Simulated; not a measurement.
# YbN, PBE0: a self-consistent calculation at fixed positions

Program: an electronic-structure code (development build), plane waves with its own PAW datasets. The cell matches entry 9008771 of the Crystallography Open Database, at 0.995 times its volume per atom.

## Input

Lengths are in Å, energies in eV and positions fractional. Keys for the starting density, mixing and convergence are left out.

```yaml
crystal:
  lattice:
    - [0.0, 2.388722, 2.388722]
    - [2.388722, 0.0, 2.388722]
    - [2.388722, 2.388722, 0.0]
  atoms:
    - { symbol: Yb, position: [0.0, 0.0, 0.0], spin: 1.0 }
    - { symbol: "N", position: [0.5, 0.5, 0.5], spin: 0.0 }
kpoints:
  mp_grid: { grid: [6, 6, 6], shift: [0, 0, 0] }
magnetization:
  spin_polarized: true
scf:
  occupations: { method: gaussian, width: 0.0254 }
hamiltonian:
  pseudopotentials: { kind: paw }
  xc: pbe0
basis:
  ecutwfc: 420
```

## Result

- Free energy: -14178.5812 eV per cell, -7089.2906 eV per atom (its zero depends on the PAW datasets)
- Energy extrapolated to zero smearing: -14178.5812 eV per cell
- Valence electrons: 29
- k-points at the start of the run: 16
- Spin: collinear
- Total spin moment of the cell: about 1.0 μB

Electrons near each atom are the smooth valence density's integral over a sphere (radii in Å: Yb 1.40, N 1.02). The spheres may overlap, only waves up to 11 Å⁻¹ are summed, and the values aren't ionic charges. The spin moments are the program's own, from other spheres that don't overlap.

| Atom | Electrons | Spin moment, μB |
|---|---|---|
| Yb 1 | 22.09 | 0.99 |
| N 2 | 4.92 | 0.00 |

Long-wave Fourier components of the smooth valence density, as its integral over the cell times exp(-iG·r), in electrons:

| h k l | d, Å | Re | Im |
|---|---|---|---|
| 0 0 1 | 2.758 | 12.1 | 0.00 |
| 0 1 0 | 2.758 | 12.1 | 0.00 |
| 1 0 0 | 2.758 | 12.1 | 0.00 |
| 1 1 1 | 2.758 | 12.1 | 0.00 |
| 0 1 1 | 2.389 | 16.7 | 0.00 |
| 1 0 1 | 2.389 | 16.7 | 0.00 |
| 1 1 0 | 2.389 | 16.7 | 0.00 |
| 0 1 -1 | 1.689 | 10.9 | 0.00 |
| 1 0 -1 | 1.689 | 10.8 | 0.00 |
| 1 1 2 | 1.689 | 10.8 | 0.00 |
| 1 2 1 | 1.689 | 10.8 | 0.00 |
| 1 -1 0 | 1.689 | 10.8 | 0.00 |
| 2 1 1 | 1.689 | 10.9 | 0.00 |
| 0 1 2 | 1.440 | 6.45 | 0.00 |

This state isn't known to be the ground state.
